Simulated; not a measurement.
# S2Si2Zr2, PBE: a self-consistent calculation at fixed positions

Program: an electronic-structure code (development build), plane waves with its own PAW datasets. The cell is disordered. It was generated, and needn't be a real material.

## Input

Lengths are in Å, energies in eV and positions fractional. Keys for the starting density, mixing and convergence are left out.

```yaml
crystal:
  lattice:
    - [4.652393, 0.278658, -0.513241]
    - [0.396999, 4.89256, 0.597648]
    - [-0.530107, 0.108226, 4.560698]
  atoms:
    - { symbol: S, position: [0.618116, 0.843279, 0.06848] }
    - { symbol: S, position: [0.406827, 0.405039, 0.855338] }
    - { symbol: Si, position: [0.586068, 0.159556, 0.382472] }
    - { symbol: Si, position: [0.213111, 0.786175, 0.230579] }
    - { symbol: Zr, position: [0.036725, 0.303855, 0.23764] }
    - { symbol: Zr, position: [0.856377, 0.675672, 0.649123] }
kpoints:
  mp_grid: { grid: [4, 4, 4], shift: [0.0, 0.5, 0.5] }
magnetization:
  spin_polarized: false
scf:
  occupations: { method: fermi_dirac }
  lower_state_search: "off"
hamiltonian:
  pseudopotentials: { kind: paw }
  xc: pbe
basis:
  ecutwfc: 420
```

## Result

- Free energy: -11443.2078 eV per cell, -1907.2013 eV per atom (its zero depends on the PAW datasets)
- Energy extrapolated to zero smearing: -11443.1432 eV per cell
- Valence electrons: 44
- k-points at the start of the run: 32
- Spin: not polarised

Electrons near each atom are the smooth valence density's integral over a sphere (radii in Å: S 1.32, Si 1.40, Zr 1.40). The spheres may overlap, only waves up to 11 Å⁻¹ are summed, and the values aren't ionic charges.

| Atom | Electrons |
|---|---|
| S 1 | 5.65 |
| S 2 | 5.39 |
| Si 3 | 3.78 |
| Si 4 | 3.64 |
| Zr 5 | 10.43 |
| Zr 6 | 10.24 |

Long-wave Fourier components of the smooth valence density, as its integral over the cell times exp(-iG·r), in electrons:

| h k l | d, Å | Re | Im |
|---|---|---|---|
| 0 1 0 | 4.837 | -6.20 | 0.99 |
| 1 0 0 | 4.513 | 5.69 | 4.09 |
| 0 0 1 | 4.415 | 0.43 | -3.93 |
| 1 0 -1 | 3.627 | -0.18 | 0.64 |
| 1 1 0 | 3.600 | -11.3 | -0.60 |
| 0 1 1 | 3.572 | -7.51 | -5.68 |
| 1 -1 0 | 3.064 | 2.98 | 2.13 |
| 0 1 -1 | 3.019 | 8.40 | 1.49 |
| 1 -1 -1 | 2.913 | -9.11 | 0.17 |
| 1 1 -1 | 2.890 | 8.62 | -0.29 |
| 1 0 1 | 2.831 | -7.45 | -5.80 |
| 1 1 1 | 2.700 | -5.02 | -1.31 |
| 0 2 0 | 2.418 | -6.51 | 1.93 |
| 1 2 0 | 2.290 | -1.29 | -3.13 |

This state isn't known to be the ground state.
